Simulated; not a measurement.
# TbSi, r2SCAN: a self-consistent calculation at fixed positions

Program: an electronic-structure code (development build), plane waves with its own PAW datasets. The cell is a known structure type with other elements put in, at an estimated volume. It was generated, and needn't be a real material.

## Input

Lengths are in Å, energies in eV and positions fractional. Keys for the starting density, mixing and convergence are left out.

```yaml
crystal:
  lattice:
    - [0.0, 2.752628, 2.752628]
    - [2.752628, 0.0, 2.752628]
    - [2.752628, 2.752628, 0.0]
  atoms:
    - { symbol: Tb, position: [0.0, 0.0, 0.0] }
    - { symbol: Si, position: [0.5, 0.5, 0.5] }
kpoints:
  mp_grid: { grid: [6, 6, 6], shift: [0.0, 0.0, 0.0] }
magnetization:
  spin_polarized: false
scf:
  occupations: { method: fermi_dirac }
  lower_state_search: standard
hamiltonian:
  pseudopotentials: { kind: paw }
  xc: r2scan
basis:
  ecutwfc: 500
```

## Result

- Free energy: -10590.7421 eV per cell, -5295.3710 eV per atom (its zero depends on the PAW datasets)
- Energy extrapolated to zero smearing: -10590.7058 eV per cell
- Valence electrons: 23
- k-points at the start of the run: 112 (the crystal's symmetry wasn't imposed)
- Spin: not polarised

Electrons near each atom are the smooth valence density's integral over a sphere (radii in Å: Tb 1.40, Si 1.40). The spheres may overlap, only waves up to 11 Å⁻¹ are summed, and the values aren't ionic charges.

| Atom | Electrons |
|---|---|
| Tb 1 | 16.99 |
| Si 2 | 3.49 |

Long-wave Fourier components of the smooth valence density, as its integral over the cell times exp(-iG·r), in electrons:

| h k l | d, Å | Re | Im |
|---|---|---|---|
| 0 0 1 | 3.179 | 10.8 | 0.00 |
| 0 1 0 | 3.179 | 10.8 | 0.00 |
| 1 0 0 | 3.179 | 10.8 | 0.00 |
| 1 1 1 | 3.179 | 10.7 | 0.00 |
| 0 1 1 | 2.753 | 11.5 | 0.00 |
| 1 0 1 | 2.753 | 11.5 | 0.00 |
| 1 1 0 | 2.753 | 11.5 | 0.00 |
| 0 1 -1 | 1.946 | 7.30 | 0.00 |
| 1 0 -1 | 1.946 | 7.31 | 0.00 |
| 1 1 2 | 1.946 | 7.31 | 0.00 |
| 1 2 1 | 1.946 | 7.30 | 0.00 |
| 1 -1 0 | 1.946 | 7.30 | 0.00 |
| 2 1 1 | 1.946 | 7.31 | 0.00 |
| 0 1 2 | 1.660 | 5.89 | 0.00 |

This state isn't known to be the ground state.
